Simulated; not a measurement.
# Mo4Ni16, r2SCAN: a self-consistent calculation at fixed positions

Program: an electronic-structure code (development build), plane waves with its own PAW datasets. The cell is disordered. It was generated, and needn't be a real material.

## Input

Lengths are in Å, energies in eV and positions fractional. Keys for the starting density, mixing and convergence are left out.

```yaml
crystal:
  lattice:
    - [5.631662, -0.497369, 0.179946]
    - [0.880654, 6.798583, 0.888519]
    - [0.063448, 1.512831, 6.323106]
  atoms:
    - { symbol: Mo, position: [0.126688, 0.249187, 0.900697] }
    - { symbol: Mo, position: [0.026889, 0.722089, 0.679864] }
    - { symbol: Mo, position: [0.963195, 0.53391, 0.418602] }
    - { symbol: Mo, position: [0.226777, 0.768676, 0.002567] }
    - { symbol: Ni, position: [0.726009, 0.257757, 0.000862] }
    - { symbol: Ni, position: [0.538837, 0.946633, 0.686776] }
    - { symbol: Ni, position: [0.487355, 0.023024, 0.99481] }
    - { symbol: Ni, position: [0.305933, 0.415016, 0.108216] }
    - { symbol: Ni, position: [0.605297, 0.445098, 0.300141] }
    - { symbol: Ni, position: [0.145014, 0.958856, 0.234859] }
    - { symbol: Ni, position: [0.354836, 0.667977, 0.383712] }
    - { symbol: Ni, position: [0.819448, 0.86363, 0.93396] }
    - { symbol: Ni, position: [0.923566, 0.19911, 0.311252] }
    - { symbol: Ni, position: [0.909169, 0.523296, 0.058225] }
    - { symbol: Ni, position: [0.35169, 0.335982, 0.578247] }
    - { symbol: Ni, position: [0.343812, 0.128565, 0.390943] }
    - { symbol: Ni, position: [0.588257, 0.580741, 0.845029] }
    - { symbol: Ni, position: [0.731395, 0.249385, 0.646019] }
    - { symbol: Ni, position: [0.069764, 0.070912, 0.654696] }
    - { symbol: Ni, position: [0.763132, 0.901653, 0.258] }
kpoints:
  mp_grid: { grid: [3, 3, 3], shift: [0.5, 0.5, 0.0] }
magnetization:
  spin_polarized: false
scf:
  occupations: { method: gaussian, width: 0.2033 }
  lower_state_search: "off"
hamiltonian:
  pseudopotentials: { kind: paw }
  xc: r2scan
basis:
  ecutwfc: 500
```

## Result

- Free energy: -113383.1059 eV per cell, -5669.1553 eV per atom (its zero depends on the PAW datasets)
- Energy extrapolated to zero smearing: -113382.8734 eV per cell
- Valence electrons: 344
- k-points at the start of the run: 14
- Spin: not polarised

Electrons near each atom are the smooth valence density's integral over a sphere (radii in Å: Mo 1.40, Ni 1.38). The spheres may overlap, only waves up to 11 Å⁻¹ are summed, and the values aren't ionic charges.

| Atom | Electrons |
|---|---|
| Mo 1 | 12.89 |
| Mo 2 | 12.80 |
| Mo 3 | 12.89 |
| Mo 4 | 13.13 |
| Ni 5 | 18.36 |
| Ni 6 | 18.05 |
| Ni 7 | 18.44 |
| Ni 8 | 18.42 |
| Ni 9 | 18.40 |
| Ni 10 | 18.59 |
| Ni 11 | 18.16 |
| Ni 12 | 18.46 |
| Ni 13 | 18.30 |
| Ni 14 | 18.70 |
| Ni 15 | 18.42 |
| Ni 16 | 18.32 |
| Ni 17 | 17.85 |
| Ni 18 | 18.25 |
| Ni 19 | 18.47 |
| Ni 20 | 17.95 |

Long-wave Fourier components of the smooth valence density, as the integral over the cell of the density times exp(-iG·r), in electrons:

| h k l | d, Å | Re | Im |
|---|---|---|---|
| 0 1 0 | 6.457 | 13.8 | -28.1 |
| 0 0 1 | 6.078 | 15.9 | -19.8 |
| 1 0 0 | 5.651 | -4.18 | 7.53 |
| 0 1 1 | 5.506 | -4.56 | 31.3 |
| 1 1 0 | 4.339 | 11.2 | 1.40 |
| 1 -1 0 | 4.171 | 7.09 | -8.55 |
| 1 0 1 | 4.148 | -9.84 | 16.3 |
| 1 0 -1 | 4.129 | 17.0 | 36.0 |
| 1 1 1 | 4.021 | -17.3 | -9.81 |
| 1 -1 -1 | 3.870 | -8.87 | 5.24 |
| 0 1 -1 | 3.804 | -2.40 | 5.75 |
| 0 2 1 | 3.393 | 25.5 | 0.31 |
| 0 2 0 | 3.229 | 16.4 | 7.97 |
| 0 1 2 | 3.225 | -48.6 | -20.3 |

This state isn't known to be the ground state. Spin polarisation was switched off, and a magnetic state may lie much lower.
